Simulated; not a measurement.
# ReO6MgSr2, r2SCAN: a self-consistent calculation at fixed positions

Program: an electronic-structure code (development build), plane waves with its own PAW datasets. The cell matches entry 1532707 of the Crystallography Open Database, at 0.975 times its volume per atom.

## Input

Lengths are in Å, energies in eV and positions fractional. Keys for the starting density, mixing and convergence are left out.

```yaml
crystal:
  lattice:
    - [0.0, 5.524005, 0.0]
    - [5.524005, 0.0, 0.0]
    - [2.762002, 2.762002, -3.928321]
  atoms:
    - { symbol: Re, position: [0.0, 0.0, 0.0] }
    - { symbol: O, position: [0.2466, 0.2466, 0.0] }
    - { symbol: O, position: [0.2466, 0.7534, 0.0] }
    - { symbol: O, position: [0.7534, 0.7534, 0.0] }
    - { symbol: O, position: [0.7534, 0.2466, 0.0] }
    - { symbol: Mg, position: [0.5, 0.5, 0.0] }
    - { symbol: O, position: [0.2471, 0.2471, 0.5058] }
    - { symbol: O, position: [0.7529, 0.7529, 0.4942] }
    - { symbol: Sr, position: [0.75, 0.25, 0.5] }
    - { symbol: Sr, position: [0.25, 0.75, 0.5] }
kpoints:
  mp_grid: { grid: [4, 4, 5], shift: [0.5, 0.5, 0.0] }
magnetization:
  spin_polarized: false
scf:
  occupations: { method: fermi_dirac }
  lower_state_search: "off"
hamiltonian:
  pseudopotentials: { kind: paw }
  xc: r2scan
basis:
  ecutwfc: 500
```

## Result

- Free energy: -23340.3736 eV per cell, -2334.0374 eV per atom (its zero depends on the PAW datasets)
- Energy extrapolated to zero smearing: -23340.3026 eV per cell
- Valence electrons: 81
- k-points at the start of the run: 26
- Spin: not polarised

Electrons near each atom are the smooth valence density's integral over a sphere (radii in Å: Re 1.40, O 0.95, Mg 1.40, Sr 1.40). The spheres may overlap, only waves up to 11 Å⁻¹ are summed, and the values aren't ionic charges.

| Atom | Electrons |
|---|---|
| Re 1 | 14.60 |
| O 2 | 5.79 |
| O 3 | 5.79 |
| O 4 | 5.79 |
| O 5 | 5.79 |
| Mg 6 | 10.30 |
| O 7 | 5.78 |
| O 8 | 5.78 |
| Sr 9 | 8.03 |
| Sr 10 | 8.03 |

Long-wave Fourier components of the smooth valence density, as the integral over the cell of the density times exp(-iG·r), in electrons:

| h k l | d, Å | Re | Im |
|---|---|---|---|
| 0 1 0 | 4.519 | 3.29 | 0.00 |
| 0 1 1 | 4.519 | 3.29 | 0.00 |
| 1 0 0 | 4.519 | 3.29 | 0.00 |
| 1 0 1 | 4.519 | 3.29 | 0.00 |
| 0 0 1 | 3.928 | 16.2 | 0.00 |
| 1 1 1 | 3.906 | 16.2 | 0.00 |
| 1 -1 0 | 3.906 | 16.2 | 0.00 |
| 1 1 0 | 2.770 | 14.0 | 0.00 |
| 1 1 2 | 2.770 | 14.0 | 0.00 |
| 1 -1 1 | 2.770 | 14.0 | 0.00 |
| 1 -1 -1 | 2.770 | 14.0 | 0.00 |
| 0 2 1 | 2.762 | 13.9 | 0.00 |
| 2 0 1 | 2.762 | 13.9 | 0.00 |
| 0 1 2 | 2.366 | -0.47 | 0.00 |

This state isn't known to be the ground state.
